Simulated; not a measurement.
# Cs2NdVCl6, PBE: a self-consistent calculation at fixed positions

Program: an electronic-structure code (development build), plane waves with its own PAW datasets. The cell is a known structure type with other elements put in, then strained and with its atoms displaced. It was generated, and needn't be a real material.

## Input

Lengths are in Å, energies in eV and positions fractional. Keys for the starting density, mixing and convergence are left out.

```yaml
crystal:
  lattice:
    - [0.09239, 5.065352, 5.122632]
    - [5.246861, -0.085668, 5.30069]
    - [5.077318, 5.073867, 0.083875]
  atoms:
    - { symbol: Cs, position: [0.257051, 0.238075, 0.238535] }
    - { symbol: Cs, position: [0.744348, 0.73174, 0.771862] }
    - { symbol: Nd, position: [0.510025, 0.520523, 0.509405] }
    - { symbol: V, position: [0.009846, 0.038274, 0.942581] }
    - { symbol: Cl, position: [0.238157, 0.752938, 0.803031] }
    - { symbol: Cl, position: [0.761175, 0.234896, 0.778404] }
    - { symbol: Cl, position: [0.789253, 0.208484, 0.229705] }
    - { symbol: Cl, position: [0.22738, 0.75028, 0.236292] }
    - { symbol: Cl, position: [0.749078, 0.797627, 0.207996] }
    - { symbol: Cl, position: [0.222945, 0.218915, 0.788326] }
kpoints:
  mp_grid: { grid: [3, 3, 3], shift: [0.0, 0.5, 0.0] }
magnetization:
  spin_polarized: false
scf:
  occupations: { method: fermi_dirac }
  lower_state_search: "off"
hamiltonian:
  pseudopotentials: { kind: paw }
  xc: pbe
basis:
  ecutwfc: 420
```

## Result

- Free energy: -28075.3091 eV per cell, -2807.5309 eV per atom (its zero depends on the PAW datasets)
- Energy extrapolated to zero smearing: -28074.8727 eV per cell
- Valence electrons: 87
- k-points at the start of the run: 14
- Spin: not polarised

Electrons near each atom are the smooth valence density's integral over a sphere (radii in Å: Cs 1.40, Nd 1.40, V 1.40, Cl 1.28). The spheres may overlap, only waves up to 11 Å⁻¹ are summed, and the values aren't ionic charges.

| Atom | Electrons |
|---|---|
| Cs 1 | 6.70 |
| Cs 2 | 6.70 |
| Nd 3 | 11.59 |
| V 4 | 12.82 |
| Cl 5 | 6.35 |
| Cl 6 | 6.42 |
| Cl 7 | 6.28 |
| Cl 8 | 6.25 |
| Cl 9 | 6.28 |
| Cl 10 | 6.42 |

Long-wave Fourier components of the smooth valence density, as its integral over the cell times exp(-iG·r), in electrons:

| h k l | d, Å | Re | Im |
|---|---|---|---|
| 0 1 0 | 6.092 | 4.88 | -1.22 |
| 1 1 1 | 5.958 | 5.63 | 3.28 |
| 0 0 1 | 5.831 | 8.10 | 4.21 |
| 1 0 0 | 5.819 | 3.86 | -0.04 |
| 1 1 0 | 5.164 | 20.5 | -5.39 |
| 1 0 1 | 5.111 | 19.8 | 1.50 |
| 0 1 1 | 5.111 | 21.0 | -2.01 |
| 1 2 1 | 3.728 | 17.3 | -3.25 |
| 0 1 -1 | 3.666 | 16.2 | -3.25 |
| 1 -1 0 | 3.640 | 17.2 | 4.49 |
| 2 1 1 | 3.601 | 16.8 | -5.25 |
| 1 1 2 | 3.588 | 16.6 | 3.48 |
| 1 0 -1 | 3.544 | 16.7 | -3.69 |
| 1 2 0 | 3.173 | -2.16 | -2.05 |

This state isn't known to be the ground state.
